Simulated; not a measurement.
# Pb4O2F2Cl2, a composed functional: a self-consistent calculation at fixed positions

Program: an electronic-structure code (development build), plane waves with its own PAW datasets. The cell is strained, with displaced atoms. It was generated, and needn't be a real material.

## Input

Lengths are in Å, energies in eV and positions fractional. Keys for the starting density, mixing and convergence are left out.

```yaml
crystal:
  lattice:
    - [-5.645709, 0.02654, 0.008506]
    - [0.02654, -5.867647, -0.128241]
    - [-0.022594, 3.074393, 6.418146]
  atoms:
    - { symbol: Pb, position: [0.751954, 0.889916, 0.288684] }
    - { symbol: Pb, position: [0.203126, 0.373545, 0.283428] }
    - { symbol: Pb, position: [0.760507, 0.530308, 0.693614] }
    - { symbol: Pb, position: [0.234392, 0.034474, 0.683933] }
    - { symbol: O, position: [0.981267, 0.167423, 0.468708] }
    - { symbol: O, position: [0.001805, 0.769905, 0.492905] }
    - { symbol: F, position: [0.454262, 0.272032, 0.529344] }
    - { symbol: F, position: [0.551442, 0.737508, 0.452436] }
    - { symbol: Cl, position: [0.782415, 0.275276, 0.017299] }
    - { symbol: Cl, position: [0.249251, 0.725498, 0.987228] }
kpoints:
  mp_grid: { grid: [2, 2, 2], shift: [0, 0, 0] }
magnetization:
  spin_polarized: false
scf:
  occupations: { method: fermi_dirac, width: 0.0476 }
hamiltonian:
  pseudopotentials: { kind: paw }
  xc: { exchange: pbesol, correlation: pbesol, exx: { coeff: 0.331 } }
basis:
  ecutwfc: 420
```

## Result

The hybrid ran on the mesh above. Its free energy and density were then corrected to a 3×4×3 mesh, by adding the change that a PBEsol run showed between the two meshes.

- Free energy: -52119.3394 eV per cell, -5211.9339 eV per atom (its zero depends on the PAW datasets)
- Valence electrons: 96
- k-points at the start of the run: 8
- Spin: not polarised

Electrons near each atom are the smooth valence density's integral over a sphere (radii in Å: Pb 1.40, O 0.95, F 0.96, Cl 1.28). The spheres may overlap, only waves up to 11 Å⁻¹ are summed, and the values aren't ionic charges.

| Atom | Electrons |
|---|---|
| Pb 1 | 12.14 |
| Pb 2 | 11.75 |
| Pb 3 | 11.77 |
| Pb 4 | 11.99 |
| O 5 | 5.71 |
| O 6 | 5.70 |
| F 7 | 6.75 |
| F 8 | 6.77 |
| Cl 9 | 6.19 |
| Cl 10 | 6.18 |

Long-wave Fourier components of the smooth valence density, as its integral over the cell times exp(-iG·r), in electrons:

| h k l | d, Å | Re | Im |
|---|---|---|---|
| 0 0 1 | 6.349 | -26.1 | -3.46 |
| 1 0 0 | 5.646 | 5.10 | 1.20 |
| 0 1 -1 | 5.415 | -5.60 | 1.13 |
| 0 1 0 | 5.236 | 1.08 | -0.25 |
| 1 0 1 | 4.225 | 2.97 | -2.79 |
| 1 0 -1 | 4.213 | -1.40 | 1.43 |
| 1 -1 1 | 3.927 | 14.3 | -2.16 |
| 1 1 -1 | 3.889 | -12.3 | -7.97 |
| 1 -1 0 | 3.853 | 12.6 | -2.18 |
| 1 1 0 | 3.826 | -7.12 | -6.36 |
| 0 1 -2 | 3.506 | 6.81 | 0.18 |
| 0 1 1 | 3.363 | -2.73 | -1.60 |
| 0 0 2 | 3.175 | 0.94 | -0.92 |
| 1 -1 2 | 2.989 | -31.7 | 1.62 |

This state isn't known to be the ground state.
